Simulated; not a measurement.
# Y3Ga3Mg3, HSE06: a self-consistent calculation at fixed positions

Program: an electronic-structure code (development build), plane waves with its own PAW datasets. The cell matches entry 2216819 of the Crystallography Open Database, at 0.980 times its volume per atom.

## Input

Lengths are in Å, energies in eV and positions fractional. Keys for the starting density, mixing and convergence are left out.

```yaml
crystal:
  lattice:
    - [3.610461, 6.253499, 0.0]
    - [-3.610461, 6.253499, 0.0]
    - [0.0, 0.0, 4.391322]
  atoms:
    - { symbol: "Y", position: [0.57308, 0.42692, 0.5] }
    - { symbol: "Y", position: [0.42692, 0.0, 0.5] }
    - { symbol: "Y", position: [0.0, 0.57308, 0.5] }
    - { symbol: Ga, position: [0.3333, 0.3334, 0.0] }
    - { symbol: Ga, position: [0.6667, 0.6666, 0.0] }
    - { symbol: Ga, position: [0.0, 0.0, 0.5] }
    - { symbol: Mg, position: [0.2443, 0.7557, 0.0] }
    - { symbol: Mg, position: [0.7557, 0.0, 0.0] }
    - { symbol: Mg, position: [0.0, 0.2443, 0.0] }
kpoints:
  mp_grid: { grid: [2, 2, 3], shift: [0, 0, 0] }
magnetization:
  spin_polarized: false
scf:
  occupations: { method: methfessel_paxton, width: 0.1689 }
hamiltonian:
  pseudopotentials: { kind: paw }
  xc: hse06
basis:
  ecutwfc: 420
```

## Result

The hybrid ran on the mesh above. Its free energy and density were then corrected to a 3×3×4 mesh, by adding the change that a PBE run showed between the two meshes.

- Free energy: -28680.9260 eV per cell, -3186.7696 eV per atom (its zero depends on the PAW datasets)
- Valence electrons: 102
- k-points at the start of the run: 6
- Spin: not polarised

Electrons near each atom are the smooth valence density's integral over a sphere (radii in Å: Y 1.40, Ga 1.40, Mg 1.40). The spheres may overlap, only waves up to 11 Å⁻¹ are summed, and the values aren't ionic charges.

| Atom | Electrons |
|---|---|
| Y 1 | 8.81 |
| Y 2 | 8.81 |
| Y 3 | 8.81 |
| Ga 4 | 12.18 |
| Ga 5 | 12.18 |
| Ga 6 | 12.12 |
| Mg 7 | 9.01 |
| Mg 8 | 9.02 |
| Mg 9 | 9.01 |

Long-wave Fourier components of the smooth valence density, as its integral over the cell times exp(-iG·r), in electrons:

| h k l | d, Å | Re | Im |
|---|---|---|---|
| 0 1 0 | 6.253 | 2.50 | 0.00 |
| 1 0 0 | 6.253 | 2.51 | 0.00 |
| 1 1 0 | 6.253 | 2.51 | 0.00 |
| 0 0 1 | 4.391 | 13.5 | 0.00 |
| 1 2 0 | 3.611 | 15.7 | 4.23 |
| 1 -1 0 | 3.611 | 15.7 | 4.23 |
| 2 1 0 | 3.611 | 15.7 | -4.23 |
| 0 1 1 | 3.594 | -6.86 | 0.00 |
| 0 1 -1 | 3.594 | -6.86 | 0.00 |
| 1 0 1 | 3.594 | -6.84 | 0.00 |
| 1 0 -1 | 3.594 | -6.84 | 0.00 |
| 1 1 1 | 3.594 | -6.84 | 0.00 |
| 1 1 -1 | 3.594 | -6.84 | 0.00 |
| 0 2 0 | 3.127 | 4.75 | 0.00 |

This state isn't known to be the ground state.
